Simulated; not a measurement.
# S9Lu9, r2SCAN: a self-consistent calculation at fixed positions

Program: an electronic-structure code (development build), plane waves with its own PAW datasets. The cell is a slab in vacuum. It was generated, and needn't be a real material.

## Input

Lengths are in Å, energies in eV and positions fractional. Keys for the starting density, mixing and convergence are left out.

```yaml
crystal:
  lattice:
    - [3.865528, 0.0, 0.0]
    - [1.914502, -3.340993, 0.0]
    - [0.0, 0.0, 43.903343]
  atoms:
    - { symbol: S, position: [0.605014, 0.564792, 0.19360713] }
    - { symbol: S, position: [0.891414, 0.899433, 0.26740606] }
    - { symbol: S, position: [0.270465, 0.218132, 0.33764699] }
    - { symbol: S, position: [0.601455, 0.528581, 0.41091995] }
    - { symbol: S, position: [0.947911, 0.866127, 0.48395111] }
    - { symbol: S, position: [0.243748, 0.216277, 0.55539866] }
    - { symbol: S, position: [0.585829, 0.499398, 0.62867652] }
    - { symbol: S, position: [0.943285, 0.891042, 0.69844033] }
    - { symbol: S, position: [0.291212, 0.160197, 0.76825299] }
    - { symbol: Lu, position: [0.259358, 0.225189, 0.23308065] }
    - { symbol: Lu, position: [0.60228, 0.564533, 0.30437025] }
    - { symbol: Lu, position: [0.85166, 0.948381, 0.37285416] }
    - { symbol: Lu, position: [0.250403, 0.255072, 0.45027705] }
    - { symbol: Lu, position: [0.622107, 0.526992, 0.51841574] }
    - { symbol: Lu, position: [0.917642, 0.854394, 0.58976641] }
    - { symbol: Lu, position: [0.249058, 0.184406, 0.66014656] }
    - { symbol: Lu, position: [0.58588, 0.515381, 0.73425407] }
    - { symbol: Lu, position: [0.916806, 0.82462, 0.80639288] }
kpoints:
  mp_grid: { grid: [5, 5, 1], shift: [0.5, 0.0, 0.0] }
magnetization:
  spin_polarized: false
scf:
  occupations: { method: fermi_dirac, width: 0.0148 }
  lower_state_search: "off"
hamiltonian:
  pseudopotentials: { kind: paw }
  xc: r2scan
efield:
  axis: 3
  dipole_correction: true
  amplitude: 0.292
basis:
  ecutwfc: 500
```

## Result

- Free energy: -140879.2081 eV per cell, -7826.6227 eV per atom (its zero depends on the PAW datasets)
- Energy extrapolated to zero smearing: -140879.2052 eV per cell
- Valence electrons: 279
- k-points at the start of the run: 13
- Spin: not polarised

Electrons near each atom are the smooth valence density's integral over a sphere (radii in Å: S 1.32, Lu 1.40). The spheres may overlap, only waves up to 11 Å⁻¹ are summed, and the values aren't ionic charges.

| Atom | Electrons |
|---|---|
| S 1 | 5.18 |
| S 2 | 5.58 |
| S 3 | 5.62 |
| S 4 | 5.50 |
| S 5 | 5.62 |
| S 6 | 5.57 |
| S 7 | 5.59 |
| S 8 | 5.55 |
| S 9 | 5.55 |
| Lu 10 | 22.83 |
| Lu 11 | 22.99 |
| Lu 12 | 22.97 |
| Lu 13 | 22.95 |
| Lu 14 | 22.96 |
| Lu 15 | 22.94 |
| Lu 16 | 22.99 |
| Lu 17 | 22.97 |
| Lu 18 | 22.71 |

Long-wave Fourier components of the smooth valence density, as the integral over the cell of the density times exp(-iG·r), in electrons:

| h k l | d, Å | Re | Im |
|---|---|---|---|
| 0 0 1 | 43.903 | -123 | 9.17 |
| 0 0 2 | 21.952 | -53.7 | 7.65 |
| 0 0 3 | 14.634 | 8.62 | 0.34 |
| 0 0 4 | 10.976 | 33.5 | -14.1 |
| 0 0 5 | 8.781 | 13.7 | -6.34 |
| 0 0 6 | 7.317 | -3.06 | 7.64 |
| 0 0 7 | 6.272 | -23.1 | 8.01 |
| 0 0 8 | 5.488 | -4.10 | 12.0 |
| 0 0 9 | 4.878 | 8.06 | -12.8 |
| 0 0 10 | 4.390 | 4.35 | -17.4 |
| 0 0 11 | 3.991 | 10.2 | -10.4 |
| 0 0 12 | 3.659 | -4.22 | 31.3 |
| 0 0 13 | 3.377 | -8.27 | 62.4 |
| 1 0 0 | 3.354 | -2.56 | 11.4 |

This state isn't known to be the ground state.
